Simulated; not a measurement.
# Ru3TbB2, PBE: a self-consistent calculation at fixed positions

Program: an electronic-structure code (development build), plane waves with its own PAW datasets. The cell is a known structure type with other elements put in, then strained and with its atoms displaced. It was generated, and needn't be a real material.

## Input

Lengths are in Å, energies in eV and positions fractional. Keys for the starting density, mixing and convergence are left out.

```yaml
crystal:
  lattice:
    - [2.699494, 4.840268, -0.079155]
    - [-2.774577, 4.883618, -0.188091]
    - [0.060407, -0.085559, 3.021838]
  atoms:
    - { symbol: Ru, position: [0.489605, 0.507121, 0.512674] }
    - { symbol: Ru, position: [0.490791, 0.005384, 0.520531] }
    - { symbol: Ru, position: [0.001932, 0.497962, 0.502273] }
    - { symbol: Tb, position: [0.003633, 0.006531, 0.005614] }
    - { symbol: B, position: [0.34076, 0.322048, 0.010307] }
    - { symbol: B, position: [0.67463, 0.657854, 0.005169] }
kpoints:
  mp_grid: { grid: [4, 4, 6], shift: [0.5, 0.5, 0.5] }
magnetization:
  spin_polarized: false
scf:
  occupations: { method: fermi_dirac }
  lower_state_search: "off"
hamiltonian:
  pseudopotentials: { kind: paw }
  xc: pbe
basis:
  ecutwfc: 420
```

## Result

- Free energy: -27889.0344 eV per cell, -4648.1724 eV per atom (its zero depends on the PAW datasets)
- Energy extrapolated to zero smearing: -27888.6298 eV per cell
- Valence electrons: 73
- k-points at the start of the run: 48
- Spin: not polarised

Electrons near each atom are the smooth valence density's integral over a sphere (radii in Å: Ru 1.40, Tb 1.40, B 1.15). The spheres may overlap, only waves up to 11 Å⁻¹ are summed, and the values aren't ionic charges.

| Atom | Electrons |
|---|---|
| Ru 1 | 15.42 |
| Ru 2 | 15.48 |
| Ru 3 | 15.49 |
| Tb 4 | 16.96 |
| B 5 | 3.19 |
| B 6 | 3.10 |

Long-wave Fourier components of the smooth valence density, as its integral over the cell times exp(-iG·r), in electrons:

| h k l | d, Å | Re | Im |
|---|---|---|---|
| 1 1 0 | 4.856 | -0.03 | -1.07 |
| 0 1 0 | 4.795 | 0.07 | -0.80 |
| 1 0 0 | 4.738 | 0.10 | -2.00 |
| 0 0 1 | 3.017 | -14.5 | 1.62 |
| 1 2 0 | 2.803 | 4.19 | -0.51 |
| 2 1 0 | 2.769 | 4.16 | -0.98 |
| 1 -1 0 | 2.735 | 4.12 | 0.27 |
| 1 1 -1 | 2.628 | 17.6 | 0.21 |
| 0 1 -1 | 2.627 | 17.8 | -0.47 |
| 1 0 1 | 2.553 | 17.2 | -0.98 |
| 1 0 -1 | 2.537 | 16.9 | 2.80 |
| 1 1 1 | 2.501 | 16.8 | -1.41 |
| 0 1 1 | 2.485 | 16.8 | -0.47 |
| 2 2 0 | 2.428 | 31.5 | -0.57 |

This state isn't known to be the ground state.
